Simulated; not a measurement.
# Eu2H6SnO6, RPBE: a self-consistent calculation at fixed positions

Program: an electronic-structure code (development build), plane waves with its own PAW datasets. The cell is a known structure type with other elements put in, at an estimated volume. It was generated, and needn't be a real material.

## Input

Lengths are in Å, energies in eV and positions fractional. Keys for the starting density, mixing and convergence are left out.

```yaml
crystal:
  lattice:
    - [3.111299, 1.796314, 4.946218]
    - [-3.111299, 1.796314, 4.946218]
    - [0.0, -3.592617, 4.946218]
  atoms:
    - { symbol: Eu, position: [0.3322, 0.3322, 0.3322], spin: 7.0 }
    - { symbol: Eu, position: [0.6678, 0.6678, 0.6678], spin: 7.0 }
    - { symbol: H, position: [0.410708, 0.174656, 0.858802] }
    - { symbol: H, position: [0.858802, 0.410708, 0.174656] }
    - { symbol: H, position: [0.174656, 0.858802, 0.410708] }
    - { symbol: H, position: [0.589292, 0.825344, 0.141198] }
    - { symbol: H, position: [0.141198, 0.589292, 0.825344] }
    - { symbol: H, position: [0.825344, 0.141198, 0.589292] }
    - { symbol: Sn, position: [0.0, 0.0, 0.0] }
    - { symbol: O, position: [0.3692, 0.0837, 0.7886] }
    - { symbol: O, position: [0.7886, 0.3692, 0.0837] }
    - { symbol: O, position: [0.0837, 0.7886, 0.3692] }
    - { symbol: O, position: [0.6308, 0.9163, 0.2114] }
    - { symbol: O, position: [0.2114, 0.6308, 0.9163] }
    - { symbol: O, position: [0.9163, 0.2114, 0.6308] }
kpoints:
  mp_grid: { grid: [4, 4, 4], shift: [0.5, 0.5, 0.5] }
magnetization:
  spin_polarized: true
scf:
  occupations: { method: fermi_dirac }
hamiltonian:
  pseudopotentials: { kind: paw }
  xc: rpbe
basis:
  ecutwfc: 420
```

## Result

- Free energy: -27102.6981 eV per cell, -1806.8465 eV per atom (its zero depends on the PAW datasets)
- Energy extrapolated to zero smearing: -27102.6766 eV per cell
- Valence electrons: 90
- k-points at the start of the run: 12
- Spin: collinear
- Total spin moment of the cell: about 14.0 μB

Electrons near each atom are the smooth valence density's integral over a sphere (radii in Å: Eu 1.40, H 0.66, Sn 1.40, O 0.95). The spheres may overlap, only waves up to 11 Å⁻¹ are summed, and the values aren't ionic charges. The spin moments are the program's own, from other spheres that don't overlap.

| Atom | Electrons | Spin moment, μB |
|---|---|---|
| Eu 1 | 14.90 | 6.69 |
| Eu 2 | 14.90 | 6.69 |
| H 3 | 0.94 | 0.00 |
| H 4 | 0.94 | 0.00 |
| H 5 | 0.94 | 0.00 |
| H 6 | 0.94 | 0.00 |
| H 7 | 0.94 | 0.00 |
| H 8 | 0.94 | 0.00 |
| Sn 9 | 12.55 | -0.02 |
| O 10 | 5.83 | -0.01 |
| O 11 | 5.83 | -0.01 |
| O 12 | 5.83 | -0.01 |
| O 13 | 5.83 | -0.01 |
| O 14 | 5.83 | -0.01 |
| O 15 | 5.83 | -0.01 |

Long-wave Fourier components of the smooth valence density, as its integral over the cell times exp(-iG·r), in electrons:

| h k l | d, Å | Re | Im |
|---|---|---|---|
| 0 0 1 | 5.065 | 2.85 | 0.00 |
| 0 1 0 | 5.065 | 2.85 | 0.00 |
| 1 0 0 | 5.065 | 2.85 | 0.00 |
| 1 1 1 | 4.946 | 35.3 | 0.00 |
| 0 1 1 | 4.360 | 0.54 | 0.00 |
| 1 0 1 | 4.360 | 0.54 | 0.00 |
| 1 1 0 | 4.360 | 0.54 | 0.00 |
| 0 1 -1 | 3.111 | 14.5 | 0.00 |
| 1 0 -1 | 3.111 | 14.5 | 0.00 |
| 1 -1 0 | 3.111 | 14.5 | 0.00 |
| 1 1 2 | 3.056 | -3.94 | 0.00 |
| 1 2 1 | 3.056 | -3.94 | 0.00 |
| 2 1 1 | 3.056 | -3.94 | 0.00 |
| 1 1 -1 | 2.651 | -6.49 | 0.00 |

This state isn't known to be the ground state.
